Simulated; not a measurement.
# Ge4Mg8, PBE: a self-consistent calculation at fixed positions

Program: an electronic-structure code (development build), plane waves with its own PAW datasets. The cell is strained, with displaced atoms. It was generated, and needn't be a real material.

## Input

Lengths are in Å, energies in eV and positions fractional. Keys for the starting density, mixing and convergence are left out.

```yaml
crystal:
  lattice:
    - [-3.19985, 3.254972, 6.44286]
    - [3.196706, -3.204351, 6.415978]
    - [3.200785, 3.232168, 0.011869]
  atoms:
    - { symbol: Ge, position: [0.017743, 0.97229, 0.921568] }
    - { symbol: Ge, position: [0.981693, 0.489004, 0.491357] }
    - { symbol: Ge, position: [0.518971, 0.999658, 0.511863] }
    - { symbol: Ge, position: [0.521011, 0.505083, 0.952582] }
    - { symbol: Mg, position: [0.160172, 0.133769, 0.455714] }
    - { symbol: Mg, position: [0.112231, 0.659095, 0.945438] }
    - { symbol: Mg, position: [0.6335, 0.153297, 0.023521] }
    - { symbol: Mg, position: [0.615899, 0.659435, 0.522648] }
    - { symbol: Mg, position: [0.388417, 0.386268, 0.470354] }
    - { symbol: Mg, position: [0.345009, 0.870263, 0.978538] }
    - { symbol: Mg, position: [0.878436, 0.35966, 0.979727] }
    - { symbol: Mg, position: [0.872341, 0.892118, 0.485481] }
kpoints:
  mp_grid: { grid: [3, 3, 4], shift: [0.0, 0.0, 0.0] }
magnetization:
  spin_polarized: false
scf:
  occupations: { method: gaussian, width: 0.0625 }
  lower_state_search: "off"
hamiltonian:
  pseudopotentials: { kind: paw }
  xc: pbe
basis:
  ecutwfc: 420
```

## Result

- Free energy: -32571.6730 eV per cell, -2714.3061 eV per atom (its zero depends on the PAW datasets)
- Energy extrapolated to zero smearing: -32571.6728 eV per cell
- Valence electrons: 136
- k-points at the start of the run: 19
- Spin: not polarised

Electrons near each atom are the smooth valence density's integral over a sphere (radii in Å: Ge 1.40, Mg 1.40). The spheres may overlap, only waves up to 11 Å⁻¹ are summed, and the values aren't ionic charges.

| Atom | Electrons |
|---|---|
| Ge 1 | 13.22 |
| Ge 2 | 13.00 |
| Ge 3 | 13.07 |
| Ge 4 | 13.11 |
| Mg 5 | 8.93 |
| Mg 6 | 9.01 |
| Mg 7 | 8.92 |
| Mg 8 | 9.04 |
| Mg 9 | 8.86 |
| Mg 10 | 9.02 |
| Mg 11 | 8.94 |
| Mg 12 | 9.01 |

Long-wave Fourier components of the smooth valence density, as its integral over the cell times exp(-iG·r), in electrons:

| h k l | d, Å | Re | Im |
|---|---|---|---|
| 1 0 0 | 7.443 | -0.20 | 2.00 |
| 0 1 0 | 7.402 | 1.92 | 2.24 |
| 1 1 0 | 6.429 | 4.26 | -1.92 |
| 0 0 1 | 4.549 | -1.98 | 9.69 |
| 1 -1 0 | 4.545 | -0.33 | -5.63 |
| 1 0 1 | 3.900 | 3.00 | 0.33 |
| 2 1 0 | 3.886 | -4.26 | -2.12 |
| 0 1 -1 | 3.884 | 5.98 | 1.68 |
| 1 2 0 | 3.868 | 0.10 | 8.52 |
| 0 1 1 | 3.867 | -8.51 | 1.39 |
| 1 0 -1 | 3.862 | 3.19 | -3.92 |
| 1 1 1 | 3.722 | 49.4 | 7.34 |
| 2 0 0 | 3.722 | 39.0 | -5.12 |
| 1 1 -1 | 3.704 | 46.0 | -9.91 |

This state isn't known to be the ground state.
